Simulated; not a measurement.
# Al2CuTe4, a composed functional: a self-consistent calculation at fixed positions

Program: an electronic-structure code (development build), plane waves with its own PAW datasets. The cell is a known structure type with other elements put in, at an estimated volume. It was generated, and needn't be a real material.

## Input

Lengths are in Å, energies in eV and positions fractional. Keys for the starting density, mixing and convergence are left out.

```yaml
crystal:
  lattice:
    - [0.0, 5.916845, 0.0]
    - [5.916845, 0.0, 0.0]
    - [2.958423, 2.958423, -6.025861]
  atoms:
    - { symbol: Al, position: [0.5, 0.5, 0.0] }
    - { symbol: Cu, position: [0.0, 0.0, 0.0] }
    - { symbol: Al, position: [0.75, 0.25, 0.5] }
    - { symbol: Te, position: [0.375, 0.375, 0.75] }
    - { symbol: Te, position: [0.625, 0.125, 0.25] }
    - { symbol: Te, position: [0.875, 0.875, 0.75] }
    - { symbol: Te, position: [0.125, 0.625, 0.25] }
kpoints:
  mp_grid: { grid: [2, 2, 2], shift: [0, 0, 0] }
magnetization:
  spin_polarized: false
scf:
  occupations: { method: fermi_dirac, width: 0.0196 }
hamiltonian:
  pseudopotentials: { kind: paw }
  xc:
    exchange: pbe
    correlation: pbe
    exx: { coeff: 0.196, omega: 0.269 }
basis:
  ecutwfc: 420
```

## Result

The hybrid ran on the mesh above. Its free energy and density were then corrected to a 4×4×3 mesh, by adding the change that a PBE run showed between the two meshes.

- Free energy: -35635.8790 eV per cell, -5090.8399 eV per atom (its zero depends on the PAW datasets)
- Valence electrons: 89
- k-points at the start of the run: 4
- Spin: not polarised

Electrons near each atom are the smooth valence density's integral over a sphere (radii in Å: Al 1.40, Cu 1.40, Te 1.40). The spheres may overlap, only waves up to 11 Å⁻¹ are summed, and the values aren't ionic charges.

| Atom | Electrons |
|---|---|
| Al 1 | 2.18 |
| Cu 2 | 18.58 |
| Al 3 | 2.20 |
| Te 4 | 14.22 |
| Te 5 | 14.22 |
| Te 6 | 14.22 |
| Te 7 | 14.22 |

Long-wave Fourier components of the smooth valence density, as its integral over the cell times exp(-iG·r), in electrons:

| h k l | d, Å | Re | Im |
|---|---|---|---|
| 0 0 1 | 6.026 | 17.6 | 0.00 |
| 0 1 0 | 5.311 | 15.6 | -1.64 |
| 0 1 1 | 5.311 | 15.6 | 1.64 |
| 1 0 0 | 5.311 | 15.6 | 1.64 |
| 1 0 1 | 5.311 | 15.6 | -1.64 |
| 1 1 1 | 4.184 | 16.3 | 0.00 |
| 1 -1 0 | 4.184 | 16.3 | 0.00 |
| 1 1 0 | 3.437 | 17.0 | 41.9 |
| 1 1 2 | 3.437 | 17.0 | -41.9 |
| 1 -1 1 | 3.437 | 17.0 | 41.9 |
| 1 -1 -1 | 3.437 | 17.0 | -41.9 |
| 0 1 2 | 3.324 | 14.6 | -0.56 |
| 0 1 -1 | 3.324 | 14.6 | 0.56 |
| 1 0 2 | 3.324 | 14.6 | 0.56 |

This state isn't known to be the ground state.
